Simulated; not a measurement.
# BrEr, HSE06: a self-consistent calculation at fixed positions

Program: an electronic-structure code (development build), plane waves with its own PAW datasets. The cell is a known structure type with other elements put in, at an estimated volume. It was generated, and needn't be a real material.

## Input

Lengths are in Å, energies in eV and positions fractional. Keys for the starting density, mixing and convergence are left out.

```yaml
crystal:
  lattice:
    - [0.0, 3.028481, 3.028481]
    - [3.028481, 0.0, 3.028481]
    - [3.028481, 3.028481, 0.0]
  atoms:
    - { symbol: Br, position: [0.0, 0.0, 0.0] }
    - { symbol: Er, position: [0.5, 0.5, 0.5] }
kpoints:
  mp_grid: { grid: [3, 3, 3], shift: [0, 0, 0] }
magnetization:
  spin_polarized: false
scf:
  occupations: { method: fermi_dirac }
hamiltonian:
  pseudopotentials: { kind: paw }
  xc: hse06
basis:
  ecutwfc: 420
```

## Result

The hybrid ran on the mesh above. Its free energy and density were then corrected to a 5×5×5 mesh, by adding the change that a PBE run showed between the two meshes.

- Free energy: -14871.5852 eV per cell, -7435.7926 eV per atom (its zero depends on the PAW datasets)
- Valence electrons: 29
- k-points at the start of the run: 4
- Spin: not polarised

Electrons near each atom are the smooth valence density's integral over a sphere (radii in Å: Br 1.40, Er 1.40). The spheres may overlap, only waves up to 11 Å⁻¹ are summed, and the values aren't ionic charges.

| Atom | Electrons |
|---|---|
| Br 1 | 6.17 |
| Er 2 | 20.02 |

Long-wave Fourier components of the smooth valence density, as its integral over the cell times exp(-iG·r), in electrons:

| h k l | d, Å | Re | Im |
|---|---|---|---|
| 0 1 0 | 3.497 | -12.4 | 0.00 |
| 1 0 0 | 3.497 | -12.4 | 0.00 |
| 0 0 1 | 3.497 | -12.4 | 0.00 |
| 1 1 1 | 3.497 | -12.4 | 0.00 |
| 0 1 1 | 3.029 | 17.6 | 0.00 |
| 1 0 1 | 3.029 | 17.6 | 0.00 |
| 1 1 0 | 3.029 | 17.6 | 0.00 |
| 0 1 -1 | 2.142 | 12.3 | 0.00 |
| 1 0 -1 | 2.142 | 12.3 | 0.00 |
| 1 1 2 | 2.142 | 12.3 | 0.00 |
| 1 2 1 | 2.142 | 12.3 | 0.00 |
| 1 -1 0 | 2.142 | 12.3 | 0.00 |
| 2 1 1 | 2.142 | 12.3 | 0.00 |
| 0 2 1 | 1.826 | -8.94 | 0.00 |

A later search on this cell and these settings reached a state 270 meV per atom lower, so the state above isn't the ground state.
